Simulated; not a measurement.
# In2Ag2Se3, r2SCAN: a self-consistent calculation at fixed positions

Program: an electronic-structure code (development build), plane waves with its own PAW datasets. The cell is a crystal's, with a point defect. It was generated, and needn't be a real material.

## Input

Lengths are in Å, energies in eV and positions fractional. Keys for the starting density, mixing and convergence are left out.

```yaml
crystal:
  lattice:
    - [0.0506, 6.166387, 0.016095]
    - [6.105512, 0.0506, -0.05743]
    - [3.133081, 3.093072, -5.786313]
  atoms:
    - { symbol: In, position: [0.529809, 0.52825, 0.953605] }
    - { symbol: In, position: [0.210266, 0.748278, 0.517608] }
    - { symbol: Ag, position: [0.066709, 0.002295, 0.996306] }
    - { symbol: Ag, position: [0.775038, 0.220798, 0.527774] }
    - { symbol: Se, position: [0.381197, 0.418496, 0.736909] }
    - { symbol: Se, position: [0.623532, 0.096183, 0.24959] }
    - { symbol: Se, position: [0.871387, 0.839236, 0.735841] }
kpoints:
  mp_grid: { grid: [4, 4, 3], shift: [0.0, 0.0, 0.5] }
magnetization:
  spin_polarized: false
scf:
  occupations: { method: fermi_dirac }
  lower_state_search: "off"
hamiltonian:
  pseudopotentials: { kind: paw }
  xc: r2scan
total_charge: 1
basis:
  ecutwfc: 500
```

## Result

- Free energy: -42871.5812 eV per cell, -6124.5116 eV per atom (its zero depends on the PAW datasets)
- Energy extrapolated to zero smearing: -42871.5358 eV per cell
- Valence electrons: 111
- k-points at the start of the run: 26
- Spin: not polarised

Electrons near each atom are the smooth valence density's integral over a sphere (radii in Å: In 1.40, Ag 1.40, Se 1.40). The spheres may overlap, only waves up to 11 Å⁻¹ are summed, and the values aren't ionic charges.

| Atom | Electrons |
|---|---|
| In 1 | 11.51 |
| In 2 | 11.55 |
| Ag 3 | 17.84 |
| Ag 4 | 17.92 |
| Se 5 | 15.14 |
| Se 6 | 14.88 |
| Se 7 | 15.46 |

Long-wave Fourier components of the smooth valence density, as its integral over the cell times exp(-iG·r), in electrons:

| h k l | d, Å | Re | Im |
|---|---|---|---|
| 0 0 1 | 5.765 | -2.52 | 21.7 |
| 1 0 0 | 5.450 | -0.79 | 11.8 |
| 0 1 1 | 5.438 | -7.78 | -11.9 |
| 1 0 1 | 5.425 | 7.16 | -3.28 |
| 0 1 0 | 5.353 | 15.8 | -7.10 |
| 1 1 1 | 4.374 | -13.4 | -4.84 |
| 1 -1 0 | 4.302 | 12.6 | -0.61 |
| 1 1 2 | 3.501 | 48.2 | -41.8 |
| 1 -1 -1 | 3.477 | 38.5 | -42.5 |
| 1 1 0 | 3.469 | 40.8 | 28.2 |
| 1 -1 1 | 3.420 | 40.5 | 26.0 |
| 0 1 2 | 3.280 | 0.74 | -5.18 |
| 1 0 -1 | 3.270 | -5.10 | -15.8 |
| 1 0 2 | 3.253 | 20.7 | -12.7 |

This state isn't known to be the ground state.
